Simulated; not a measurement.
# In3Au3N2, PBEsol: a self-consistent calculation at fixed positions

Program: an electronic-structure code (development build), plane waves with its own PAW datasets. The cell is a known structure type with other elements put in, at an estimated volume. It was generated, and needn't be a real material.

## Input

Lengths are in Å, energies in eV and positions fractional. Keys for the starting density, mixing and convergence are left out.

```yaml
crystal:
  lattice:
    - [2.72308, 4.716512, 0.0]
    - [-2.72308, 4.716512, 0.0]
    - [-2.72308, 1.572168, 6.111398]
  atoms:
    - { symbol: In, position: [0.5, 0.0, 0.5] }
    - { symbol: In, position: [0.0813, 0.8374, 0.2439] }
    - { symbol: In, position: [0.9187, 0.1626, 0.7561] }
    - { symbol: Au, position: [0.5, 0.5, 0.0] }
    - { symbol: Au, position: [0.0, 0.5, 0.0] }
    - { symbol: Au, position: [0.5, 0.0, 0.0] }
    - { symbol: "N", position: [0.2471, 0.5058, 0.7413] }
    - { symbol: "N", position: [0.7529, 0.4942, 0.2587] }
kpoints:
  mp_grid: { grid: [4, 4, 3], shift: [0.0, 0.5, 0.5] }
magnetization:
  spin_polarized: false
scf:
  occupations: { method: fermi_dirac }
  lower_state_search: "off"
hamiltonian:
  pseudopotentials: { kind: paw }
  xc: pbesol
basis:
  ecutwfc: 420
```

## Result

- Free energy: -56348.5287 eV per cell, -7043.5661 eV per atom (its zero depends on the PAW datasets)
- Energy extrapolated to zero smearing: -56348.4938 eV per cell
- Valence electrons: 106
- k-points at the start of the run: 16
- Spin: not polarised

Electrons near each atom are the smooth valence density's integral over a sphere (radii in Å: In 1.40, Au 1.40, N 1.02). The spheres may overlap, only waves up to 11 Å⁻¹ are summed, and the values aren't ionic charges.

| Atom | Electrons |
|---|---|
| In 1 | 11.24 |
| In 2 | 11.33 |
| In 3 | 11.33 |
| Au 4 | 18.01 |
| Au 5 | 18.01 |
| Au 6 | 18.02 |
| N 7 | 4.51 |
| N 8 | 4.51 |

Long-wave Fourier components of the smooth valence density, as its integral over the cell times exp(-iG·r), in electrons:

| h k l | d, Å | Re | Im |
|---|---|---|---|
| 0 0 1 | 6.111 | 39.4 | 0.00 |
| 1 0 0 | 4.568 | -7.62 | 0.00 |
| 0 1 1 | 4.568 | -7.62 | 0.00 |
| 1 1 0 | 4.568 | -7.62 | 0.00 |
| 1 0 -1 | 4.194 | -3.41 | 0.00 |
| 0 1 0 | 4.194 | -3.39 | 0.00 |
| 1 1 1 | 4.194 | -3.41 | 0.00 |
| 1 0 1 | 3.287 | -4.74 | 0.00 |
| 0 1 2 | 3.287 | -4.74 | 0.00 |
| 1 1 -1 | 3.287 | -4.74 | 0.00 |
| 0 0 2 | 3.056 | 21.2 | 0.00 |
| 0 1 -1 | 2.895 | -29.8 | 0.00 |
| 1 0 -2 | 2.895 | -29.8 | 0.00 |
| 1 1 2 | 2.895 | -29.8 | 0.00 |

This state isn't known to be the ground state.
